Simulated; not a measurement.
# KMgF3, a composed functional: a self-consistent calculation at fixed positions

Program: an electronic-structure code (development build), plane waves with its own PAW datasets. The cell matches entry 9006363 of the Crystallography Open Database, at 1.040 times its volume per atom.

## Input

Lengths are in Å, energies in eV and positions fractional. Keys for the starting density, mixing and convergence are left out.

```yaml
crystal:
  lattice:
    - [4.037884, 0.0, 0.0]
    - [0.0, 4.037884, 0.0]
    - [0.0, 0.0, 4.037884]
  atoms:
    - { symbol: K, position: [0.5, 0.5, 0.5] }
    - { symbol: Mg, position: [0.0, 0.0, 0.0] }
    - { symbol: F, position: [0.5, 0.0, 0.0] }
    - { symbol: F, position: [0.0, 0.5, 0.0] }
    - { symbol: F, position: [0.0, 0.0, 0.5] }
kpoints:
  mp_grid: { grid: [3, 3, 3], shift: [0, 0, 0] }
magnetization:
  spin_polarized: false
scf:
  occupations: { method: fermi_dirac, width: 0.0186 }
hamiltonian:
  pseudopotentials: { kind: paw }
  xc: { exchange: pbe, correlation: pbe, exx: { coeff: 0.178 } }
basis:
  ecutwfc: 420
```

## Result

The hybrid ran on the mesh above. Its free energy and density were then corrected to a 5×5×5 mesh, by adding the change that a PBE run showed between the two meshes.

- Free energy: -5895.8140 eV per cell, -1179.1628 eV per atom (its zero depends on the PAW datasets)
- Valence electrons: 40
- k-points at the start of the run: 4
- Spin: not polarised

Electrons near each atom are the smooth valence density's integral over a sphere (radii in Å: K 1.40, Mg 1.40, F 0.96). The spheres may overlap, only waves up to 11 Å⁻¹ are summed, and the values aren't ionic charges.

| Atom | Electrons |
|---|---|
| K 1 | 7.83 |
| Mg 2 | 9.68 |
| F 3 | 6.78 |
| F 4 | 6.78 |
| F 5 | 6.78 |

Long-wave Fourier components of the smooth valence density, as its integral over the cell times exp(-iG·r), in electrons:

| h k l | d, Å | Re | Im |
|---|---|---|---|
| 0 0 1 | 4.038 | 7.83 | 0.00 |
| 0 1 0 | 4.038 | 7.83 | 0.00 |
| 1 0 0 | 4.038 | 7.83 | 0.00 |
| 0 1 1 | 2.855 | 6.34 | 0.00 |
| 0 1 -1 | 2.855 | 6.34 | 0.00 |
| 1 0 1 | 2.855 | 6.34 | 0.00 |
| 1 0 -1 | 2.855 | 6.34 | 0.00 |
| 1 1 0 | 2.855 | 6.34 | 0.00 |
| 1 -1 0 | 2.855 | 6.34 | 0.00 |
| 1 1 1 | 2.331 | -11.5 | 0.00 |
| 1 1 -1 | 2.331 | -11.5 | 0.00 |
| 1 -1 1 | 2.331 | -11.5 | 0.00 |
| 1 -1 -1 | 2.331 | -11.5 | 0.00 |
| 0 0 2 | 2.019 | 21.0 | 0.00 |

This state isn't known to be the ground state.
